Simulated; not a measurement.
# Ge8Li8, r2SCAN: a self-consistent calculation at fixed positions

Program: an electronic-structure code (development build), plane waves with its own PAW datasets. The cell is strained, with displaced atoms. It was generated, and needn't be a real material.

## Input

Lengths are in Å, energies in eV and positions fractional. Keys for the starting density, mixing and convergence are left out.

```yaml
crystal:
  lattice:
    - [-0.001128, 0.002173, 5.83709]
    - [4.924407, -4.925653, 2.915759]
    - [4.926611, 4.926728, -2.917663]
  atoms:
    - { symbol: Ge, position: [0.578289, 0.154338, 0.04516] }
    - { symbol: Ge, position: [0.188148, 0.456941, 0.144945] }
    - { symbol: Ge, position: [0.157965, 0.357295, 0.427901] }
    - { symbol: Ge, position: [0.040845, 0.04088, 0.364523] }
    - { symbol: Ge, position: [0.469005, 0.805392, 0.934869] }
    - { symbol: Ge, position: [0.81211, 0.525632, 0.86314] }
    - { symbol: Ge, position: [0.908168, 0.6436, 0.592977] }
    - { symbol: Ge, position: [0.035732, 0.921514, 0.687918] }
    - { symbol: Li, position: [0.975436, 0.195631, 0.976627] }
    - { symbol: Li, position: [0.673709, 0.565832, 0.192911] }
    - { symbol: Li, position: [0.750713, 0.286978, 0.554262] }
    - { symbol: Li, position: [0.506541, 0.947111, 0.32565] }
    - { symbol: Li, position: [0.009752, 0.83877, 0.016615] }
    - { symbol: Li, position: [0.372641, 0.475201, 0.827839] }
    - { symbol: Li, position: [0.310905, 0.722589, 0.457016] }
    - { symbol: Li, position: [0.476079, 0.052565, 0.716045] }
kpoints:
  mp_grid: { grid: [4, 3, 3], shift: [0.5, 0.5, 0.5] }
magnetization:
  spin_polarized: false
scf:
  occupations: { method: fermi_dirac }
  lower_state_search: "off"
hamiltonian:
  pseudopotentials: { kind: paw }
  xc: r2scan
basis:
  ecutwfc: 500
```

## Result

- Free energy: -36067.4754 eV per cell, -2254.2172 eV per atom (its zero depends on the PAW datasets)
- Energy extrapolated to zero smearing: -36067.4415 eV per cell
- Valence electrons: 136
- k-points at the start of the run: 18
- Spin: not polarised

Electrons near each atom are the smooth valence density's integral over a sphere (radii in Å: Ge 1.40, Li 1.40). The spheres may overlap, only waves up to 11 Å⁻¹ are summed, and the values aren't ionic charges.

| Atom | Electrons |
|---|---|
| Ge 1 | 12.81 |
| Ge 2 | 13.04 |
| Ge 3 | 13.01 |
| Ge 4 | 12.94 |
| Ge 5 | 13.10 |
| Ge 6 | 13.17 |
| Ge 7 | 13.03 |
| Ge 8 | 13.09 |
| Li 9 | 2.79 |
| Li 10 | 2.74 |
| Li 11 | 2.63 |
| Li 12 | 2.57 |
| Li 13 | 2.63 |
| Li 14 | 2.78 |
| Li 15 | 2.71 |
| Li 16 | 2.69 |

Long-wave Fourier components of the smooth valence density, as the integral over the cell of the density times exp(-iG·r), in electrons:

| h k l | d, Å | Re | Im |
|---|---|---|---|
| 0 0 1 | 6.968 | 5.40 | 5.18 |
| 0 1 0 | 6.966 | -4.50 | 3.42 |
| 1 0 0 | 5.024 | 23.1 | -5.33 |
| 1 0 -1 | 5.023 | -15.6 | 7.82 |
| 1 1 0 | 5.021 | -14.0 | -0.30 |
| 1 1 -1 | 5.021 | -12.2 | -4.14 |
| 0 1 -1 | 4.927 | 19.7 | 0.08 |
| 0 1 1 | 4.926 | -27.1 | 0.41 |
| 1 -1 0 | 3.518 | -0.51 | -2.43 |
| 1 0 1 | 3.518 | -49.4 | 11.5 |
| 1 -1 -1 | 3.518 | -48.3 | 8.74 |
| 1 0 -2 | 3.517 | -13.0 | 7.18 |
| 1 1 1 | 3.517 | 6.81 | 2.39 |
| 1 1 -2 | 3.516 | -49.6 | -1.76 |

This state isn't known to be the ground state.
